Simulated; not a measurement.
# Zr2Br8, PBE with spin-orbit coupling: a self-consistent calculation at fixed positions

Program: an electronic-structure code (development build), plane waves with its own PAW datasets. The cell is a crystal's, with a point defect. It was generated, and needn't be a real material.

## Input

Lengths are in Å, energies in eV and positions fractional. Keys for the starting density, mixing and convergence are left out.

```yaml
crystal:
  lattice:
    - [-4.34094, 4.37263, 3.860856]
    - [4.365328, -4.373556, 3.889247]
    - [4.340626, 4.373242, -3.861894]
  atoms:
    - { symbol: Zr, position: [0.119119, 0.855204, 0.235818] }
    - { symbol: Br, position: [0.869685, 0.138604, 0.749611] }
    - { symbol: Br, position: [0.352386, 0.78209, 0.569773] }
    - { symbol: Zr, position: [0.806162, 0.746446, 0.434453] }
    - { symbol: Br, position: [0.758113, 0.809801, 0.971878] }
    - { symbol: Br, position: [0.828739, 0.389723, 0.083184] }
    - { symbol: Br, position: [0.603196, 0.162775, 0.421218] }
    - { symbol: Br, position: [0.209574, 0.609029, 0.912837] }
    - { symbol: Br, position: [0.25289, 0.202975, 0.044611] }
    - { symbol: Br, position: [0.240124, 0.299365, 0.594594] }
kpoints:
  mp_grid: { grid: [3, 3, 3], shift: [0.5, 0.0, 0.5] }
magnetization:
  noncollinear: true
  spin_orbit: true
scf:
  occupations: { method: fermi_dirac }
hamiltonian:
  pseudopotentials: { kind: paw_fr }
  xc: pbe
total_charge: -1
basis:
  ecutwfc: 420
```

## Result

- Free energy: -30635.8011 eV per cell, -3063.5801 eV per atom (its zero depends on the PAW datasets)
- Energy extrapolated to zero smearing: -30635.7069 eV per cell
- Valence electrons: 81
- k-points at the start of the run: 14
- Spin: spinor wavefunctions, with every site's spin moment under 0.01 μB

Electrons near each atom are the smooth valence density's integral over a sphere (radii in Å: Zr 1.40, Br 1.40). The spheres may overlap, only waves up to 11 Å⁻¹ are summed, and the values aren't ionic charges.

| Atom | Electrons |
|---|---|
| Zr 1 | 9.86 |
| Br 2 | 6.11 |
| Br 3 | 6.05 |
| Zr 4 | 9.72 |
| Br 5 | 6.10 |
| Br 6 | 6.10 |
| Br 7 | 6.06 |
| Br 8 | 6.11 |
| Br 9 | 6.02 |
| Br 10 | 6.05 |

Long-wave Fourier components of the smooth valence density, as its integral over the cell times exp(-iG·r), in electrons:

| h k l | d, Å | Re | Im |
|---|---|---|---|
| 1 -1 0 | 6.170 | 3.15 | -3.91 |
| 0 0 1 | 6.170 | -1.95 | -5.49 |
| 0 1 0 | 5.807 | 6.55 | 7.79 |
| 0 1 -1 | 5.801 | -13.2 | -0.11 |
| 1 0 0 | 5.800 | 10.8 | -0.96 |
| 1 0 -1 | 5.771 | 5.37 | 1.10 |
| 1 -1 1 | 4.373 | -20.7 | 0.69 |
| 1 -1 -1 | 4.353 | 17.9 | 1.46 |
| 1 1 -1 | 3.875 | 1.53 | -2.74 |
| 1 -2 1 | 3.494 | 1.52 | 5.78 |
| 1 0 1 | 3.493 | 6.33 | -6.18 |
| 1 -2 0 | 3.490 | -1.79 | -5.71 |
| 0 1 1 | 3.489 | 2.40 | -6.32 |
| 0 1 -2 | 3.486 | 3.14 | 0.66 |

A later search on this cell and these settings reached a state 1.1 meV per atom lower, so the state above isn't the ground state.
